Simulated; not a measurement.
# F8Hg, ωPBEh: a self-consistent calculation at fixed positions

Program: an electronic-structure code (development build), plane waves with its own PAW datasets. The system is an isolated atom, molecule or cluster in a periodic box.

## Input

Lengths are in Å, energies in eV and positions fractional. Keys for the starting density, mixing and convergence are left out.

```yaml
crystal:
  lattice:
    - [10.603881, 0.0, 0.0]
    - [0.0, 10.603881, 0.0]
    - [0.0, 0.0, 10.603881]
  atoms:
    - { symbol: F, position: [0.376935197, 0.376935197, 0.376935197] }
    - { symbol: F, position: [0.623064803, 0.623064803, 0.376935197] }
    - { symbol: F, position: [0.623064803, 0.376935197, 0.623064803] }
    - { symbol: F, position: [0.623064803, 0.376935197, 0.376935197] }
    - { symbol: F, position: [0.376935197, 0.623064803, 0.623064803] }
    - { symbol: F, position: [0.376935197, 0.623064803, 0.376935197] }
    - { symbol: F, position: [0.376935197, 0.376935197, 0.623064803] }
    - { symbol: Hg, position: [0.5, 0.5, 0.5] }
    - { symbol: F, position: [0.623064803, 0.623064803, 0.623064803] }
kpoints:
  mp_grid: { grid: [1, 1, 1], shift: [0, 0, 0] }
magnetization:
  spin_polarized: false
scf:
  occupations: { method: fermi_dirac, width: 0.0404 }
hamiltonian:
  pseudopotentials: { kind: paw }
  xc: wpbeh
basis:
  ecutwfc: 420
```

## Result

- Free energy: -20243.3876 eV per cell, -2249.2653 eV per atom (its zero depends on the PAW datasets)
- Valence electrons: 76
- k-points at the start of the run: 1
- Spin: not polarised

Electrons near each atom are the smooth valence density's integral over a sphere (radii in Å: F 0.96, Hg 1.40). The spheres may overlap, only waves up to 11 Å⁻¹ are summed, and the values aren't ionic charges.

| Atom | Electrons |
|---|---|
| F 1 | 6.41 |
| F 2 | 6.41 |
| F 3 | 6.41 |
| F 4 | 6.41 |
| F 5 | 6.41 |
| F 6 | 6.41 |
| F 7 | 6.41 |
| Hg 8 | 18.11 |
| F 9 | 6.41 |

Long-wave Fourier components of the smooth valence density, as its integral over the cell times exp(-iG·r), in electrons:

| h k l | d, Å | Re | Im |
|---|---|---|---|
| 0 0 1 | 10.604 | -58.1 | 0.00 |
| 0 1 0 | 10.604 | -58.1 | 0.00 |
| 1 0 0 | 10.604 | -58.1 | 0.00 |
| 0 1 1 | 7.498 | 45.4 | 0.00 |
| 0 1 -1 | 7.498 | 45.4 | 0.00 |
| 1 0 1 | 7.498 | 45.4 | 0.00 |
| 1 0 -1 | 7.498 | 45.4 | 0.00 |
| 1 1 0 | 7.498 | 45.4 | 0.00 |
| 1 -1 0 | 7.498 | 45.4 | 0.00 |
| 1 1 1 | 6.122 | -36.3 | 0.00 |
| 1 1 -1 | 6.122 | -36.3 | 0.00 |
| 1 -1 1 | 6.122 | -36.3 | 0.00 |
| 1 -1 -1 | 6.122 | -36.3 | 0.00 |
| 0 0 2 | 5.302 | 17.7 | 0.00 |

This state isn't known to be the ground state.
